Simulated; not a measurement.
# Cs4P6, PBE: a self-consistent calculation at fixed positions

Program: an electronic-structure code (development build), plane waves with its own PAW datasets. The cell is a slab in vacuum. It was generated, and needn't be a real material.

## Input

Lengths are in Å, energies in eV and positions fractional. Keys for the starting density, mixing and convergence are left out.

```yaml
crystal:
  lattice:
    - [6.828827, 0.0, 0.0]
    - [-0.478327, 6.911647, 0.0]
    - [0.0, 0.0, 22.90651792]
  atoms:
    - { symbol: Cs, position: [0.199889, 0.303208, 0.37107342] }
    - { symbol: Cs, position: [0.701254, 0.80566, 0.37173076] }
    - { symbol: P, position: [0.880711, 0.500058, 0.58273809] }
    - { symbol: P, position: [0.892352, 0.493219, 0.4863696] }
    - { symbol: P, position: [0.501822, 0.101383, 0.48804493] }
    - { symbol: P, position: [0.499524, 0.114881, 0.5798839] }
    - { symbol: P, position: [0.698004, 0.3039, 0.62892658] }
    - { symbol: P, position: [0.691235, 0.304197, 0.44019561] }
    - { symbol: Cs, position: [0.40748, 0.590442, 0.53445429] }
    - { symbol: Cs, position: [0.979424, 0.011917, 0.53334597] }
kpoints:
  mp_grid: { grid: [3, 3, 1], shift: [0.5, 0.0, 0.0] }
magnetization:
  spin_polarized: false
scf:
  occupations: { method: fermi_dirac }
  lower_state_search: "off"
hamiltonian:
  pseudopotentials: { kind: paw }
  xc: pbe
efield:
  axis: 3
  dipole_correction: true
basis:
  ecutwfc: 420
```

## Result

- Free energy: -27220.0338 eV per cell, -2722.0034 eV per atom (its zero depends on the PAW datasets)
- Energy extrapolated to zero smearing: -27219.9366 eV per cell
- Valence electrons: 66
- k-points at the start of the run: 5
- Spin: not polarised

Electrons near each atom are the smooth valence density's integral over a sphere (radii in Å: Cs 1.40, P 1.39). The spheres may overlap, only waves up to 11 Å⁻¹ are summed, and the values aren't ionic charges.

| Atom | Electrons |
|---|---|
| Cs 1 | 6.68 |
| Cs 2 | 6.68 |
| P 3 | 4.70 |
| P 4 | 4.72 |
| P 5 | 4.79 |
| P 6 | 4.73 |
| P 7 | 4.71 |
| P 8 | 4.78 |
| Cs 9 | 6.70 |
| Cs 10 | 6.70 |

Long-wave Fourier components of the smooth valence density, as its integral over the cell times exp(-iG·r), in electrons:

| h k l | d, Å | Re | Im |
|---|---|---|---|
| 0 0 1 | 22.907 | -55.7 | -3.05 |
| 0 0 2 | 11.453 | 31.7 | 1.54 |
| 0 0 3 | 7.636 | -8.28 | 4.38 |
| 0 1 0 | 6.912 | -3.49 | -10.2 |
| 1 0 0 | 6.812 | -3.75 | 10.4 |
| 0 1 1 | 6.617 | 4.49 | 7.42 |
| 0 1 -1 | 6.617 | 1.07 | 9.02 |
| 1 0 1 | 6.530 | 1.22 | -9.21 |
| 1 0 -1 | 6.530 | 4.99 | -7.80 |
| 0 1 2 | 5.918 | -2.60 | -2.79 |
| 0 1 -2 | 5.918 | 0.42 | -4.39 |
| 1 0 2 | 5.855 | 0.19 | 4.56 |
| 1 0 -2 | 5.855 | -3.26 | 3.14 |
| 0 0 4 | 5.727 | -3.90 | -10.6 |

This state isn't known to be the ground state.
